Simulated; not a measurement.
# Ca3NAs, PBE: a self-consistent calculation at fixed positions

Program: an electronic-structure code (development build), plane waves with its own PAW datasets. The cell is a known structure type with other elements put in, then strained and with its atoms displaced. It was generated, and needn't be a real material.

## Input

Lengths are in Å, energies in eV and positions fractional. Keys for the starting density, mixing and convergence are left out.

```yaml
crystal:
  lattice:
    - [4.698686, 0.0585, -0.04229]
    - [0.0585, 4.698648, 0.004214]
    - [-0.04229, 0.004214, 4.795989]
  atoms:
    - { symbol: Ca, position: [0.036629, 0.50789, 0.486493] }
    - { symbol: Ca, position: [0.539411, 0.029602, 0.489997] }
    - { symbol: Ca, position: [0.498813, 0.521404, 0.989351] }
    - { symbol: "N", position: [0.518243, 0.542295, 0.471111] }
    - { symbol: As, position: [0.035359, 0.987218, 0.979548] }
kpoints:
  mp_grid: { grid: [4, 4, 4], shift: [0.0, 0.5, 0.5] }
magnetization:
  spin_polarized: false
scf:
  occupations: { method: fermi_dirac, width: 0.0602 }
  lower_state_search: "off"
hamiltonian:
  pseudopotentials: { kind: paw }
  xc: pbe
basis:
  ecutwfc: 420
```

## Result

- Free energy: -10695.9672 eV per cell, -2139.1934 eV per atom (its zero depends on the PAW datasets)
- Energy extrapolated to zero smearing: -10695.9672 eV per cell
- Valence electrons: 50
- k-points at the start of the run: 32
- Spin: not polarised

Electrons near each atom are the smooth valence density's integral over a sphere (radii in Å: Ca 1.40, N 1.02, As 1.40). The spheres may overlap, only waves up to 11 Å⁻¹ are summed, and the values aren't ionic charges.

| Atom | Electrons |
|---|---|
| Ca 1 | 8.61 |
| Ca 2 | 8.60 |
| Ca 3 | 8.59 |
| N 4 | 4.83 |
| As 5 | 14.00 |

Long-wave Fourier components of the smooth valence density, as the integral over the cell of the density times exp(-iG·r), in electrons:

| h k l | d, Å | Re | Im |
|---|---|---|---|
| 0 0 1 | 4.795 | 0.55 | 0.19 |
| 0 1 0 | 4.697 | 0.62 | 2.24 |
| 1 0 0 | 4.697 | 0.31 | -2.21 |
| 1 0 -1 | 3.386 | 7.92 | -4.53 |
| 1 1 0 | 3.364 | 9.07 | 0.49 |
| 0 1 1 | 3.359 | 8.49 | 3.31 |
| 0 1 -1 | 3.352 | 8.53 | -0.32 |
| 1 0 1 | 3.326 | 8.55 | -1.44 |
| 1 -1 0 | 3.281 | 8.06 | -0.29 |
| 1 1 -1 | 2.768 | 21.1 | -6.18 |
| 1 1 1 | 2.739 | 21.4 | -2.69 |
| 1 -1 -1 | 2.725 | 20.6 | -5.43 |
| 1 -1 1 | 2.690 | 21.3 | -2.07 |
| 0 0 2 | 2.398 | 24.2 | 5.09 |

This state isn't known to be the ground state.
